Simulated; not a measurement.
# Bi2O4AuBr, a composed functional: a self-consistent calculation at fixed positions

Program: an electronic-structure code (development build), plane waves with its own PAW datasets. The cell is a known structure type with other elements put in, then strained and with its atoms displaced. It was generated, and needn't be a real material.

## Input

Lengths are in Å, energies in eV and positions fractional. Keys for the starting density, mixing and convergence are left out.

```yaml
crystal:
  lattice:
    - [3.825283, -0.035186, 0.001327]
    - [-0.035186, 3.832169, 0.003642]
    - [0.003138, 0.008615, 9.133657]
  atoms:
    - { symbol: Bi, position: [0.509714, 0.509455, 0.726357] }
    - { symbol: Bi, position: [0.50748, 0.489443, 0.27266] }
    - { symbol: O, position: [0.488621, 0.978043, 0.843803] }
    - { symbol: O, position: [0.007371, 0.502953, 0.848713] }
    - { symbol: O, position: [0.513779, 0.005105, 0.155393] }
    - { symbol: O, position: [0.000334, 0.506822, 0.156158] }
    - { symbol: Au, position: [0.010378, 0.986023, 0.002619] }
    - { symbol: Br, position: [0.023003, 0.017136, 0.509229] }
kpoints:
  mp_grid: { grid: [5, 5, 2], shift: [0.5, 0.0, 0.5] }
magnetization:
  spin_polarized: false
scf:
  occupations: { method: fermi_dirac }
  lower_state_search: "off"
hamiltonian:
  pseudopotentials: { kind: paw }
  xc: { exchange: { pbe: 0.65, slater: 0.35 }, correlation: lyp }
basis:
  ecutwfc: 420
```

## Result

- Free energy: -42455.2915 eV per cell, -5306.9114 eV per atom (its zero depends on the PAW datasets)
- Energy extrapolated to zero smearing: -42455.2011 eV per cell
- Valence electrons: 80
- k-points at the start of the run: 25
- Spin: not polarised

Electrons near each atom are the smooth valence density's integral over a sphere (radii in Å: Bi 1.40, O 0.95, Au 1.40, Br 1.40). The spheres may overlap, only waves up to 11 Å⁻¹ are summed, and the values aren't ionic charges.

| Atom | Electrons |
|---|---|
| Bi 1 | 12.84 |
| Bi 2 | 12.84 |
| O 3 | 5.60 |
| O 4 | 5.58 |
| O 5 | 5.60 |
| O 6 | 5.60 |
| Au 7 | 17.53 |
| Br 8 | 6.08 |

Long-wave Fourier components of the smooth valence density, as its integral over the cell times exp(-iG·r), in electrons:

| h k l | d, Å | Re | Im |
|---|---|---|---|
| 0 0 1 | 9.134 | 20.7 | -0.01 |
| 0 0 2 | 4.567 | -8.63 | -1.08 |
| 0 1 0 | 3.832 | -1.50 | 1.52 |
| 1 0 0 | 3.825 | -1.46 | -0.61 |
| 0 1 1 | 3.536 | 10.4 | 2.07 |
| 0 1 -1 | 3.531 | 13.6 | 1.94 |
| 1 0 1 | 3.529 | 13.0 | -0.65 |
| 1 0 -1 | 3.527 | 11.6 | -0.45 |
| 0 0 3 | 3.045 | -1.75 | 0.33 |
| 0 1 2 | 2.938 | 28.2 | -0.28 |
| 1 0 2 | 2.933 | 29.7 | -2.38 |
| 0 1 -2 | 2.933 | 28.8 | 1.23 |
| 1 0 -2 | 2.931 | 28.1 | -1.36 |
| 1 -1 0 | 2.732 | 10.3 | -2.07 |

This state isn't known to be the ground state.
